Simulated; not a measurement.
# KAuSn3, a composed functional: a self-consistent calculation at fixed positions

Program: an electronic-structure code (development build), plane waves with its own PAW datasets. The cell is a known structure type with other elements put in, then strained and with its atoms displaced. It was generated, and needn't be a real material.

## Input

Lengths are in Å, energies in eV and positions fractional. Keys for the starting density, mixing and convergence are left out.

```yaml
crystal:
  lattice:
    - [-0.191277, 4.726269, 0.218408]
    - [4.985144, -0.191277, -0.04069]
    - [2.442167, 2.024703, -5.488965]
  atoms:
    - { symbol: K, position: [0.009843, 0.028326, 0.009911] }
    - { symbol: Au, position: [0.35514, 0.386681, 0.25386] }
    - { symbol: Sn, position: [0.63339, 0.617416, 0.767282] }
    - { symbol: Sn, position: [0.208629, 0.723215, 0.497338] }
    - { symbol: Sn, position: [0.755862, 0.241624, 0.499532] }
kpoints:
  mp_grid: { grid: [4, 4, 3], shift: [0.5, 0.5, 0.5] }
magnetization:
  spin_polarized: false
scf:
  occupations: { method: fermi_dirac }
  lower_state_search: "off"
hamiltonian:
  pseudopotentials: { kind: paw }
  xc: { exchange: { rpw86: 0.67, slater: 0.33 }, correlation: lda }
basis:
  ecutwfc: 420
```

## Result

- Free energy: -32863.9887 eV per cell, -6572.7977 eV per atom (its zero depends on the PAW datasets)
- Energy extrapolated to zero smearing: -32863.9512 eV per cell
- Valence electrons: 70
- k-points at the start of the run: 24
- Spin: not polarised

Electrons near each atom are the smooth valence density's integral over a sphere (radii in Å: K 1.40, Au 1.40, Sn 1.40). The spheres may overlap, only waves up to 11 Å⁻¹ are summed, and the values aren't ionic charges.

| Atom | Electrons |
|---|---|
| K 1 | 7.89 |
| Au 2 | 17.96 |
| Sn 3 | 12.45 |
| Sn 4 | 12.41 |
| Sn 5 | 12.39 |

Long-wave Fourier components of the smooth valence density, as its integral over the cell times exp(-iG·r), in electrons:

| h k l | d, Å | Re | Im |
|---|---|---|---|
| 0 0 1 | 5.560 | -15.1 | -5.48 |
| 0 1 1 | 4.558 | -9.93 | 3.24 |
| 0 1 0 | 4.521 | -14.2 | -4.06 |
| 1 0 0 | 4.475 | -6.76 | -4.09 |
| 1 0 1 | 4.199 | -16.7 | 2.08 |
| 1 -1 0 | 3.557 | 9.52 | 2.34 |
| 1 1 1 | 3.291 | 9.73 | -6.24 |
| 1 -1 -1 | 3.104 | 19.3 | 4.13 |
| 1 0 -1 | 3.045 | 17.9 | -1.10 |
| 0 1 2 | 2.988 | 17.6 | -1.10 |
| 0 1 -1 | 2.957 | 18.3 | -2.53 |
| 1 1 0 | 2.903 | 19.3 | 5.68 |
| 1 -1 1 | 2.900 | 24.2 | -2.96 |
| 1 0 2 | 2.793 | 18.1 | 1.08 |

This state isn't known to be the ground state.
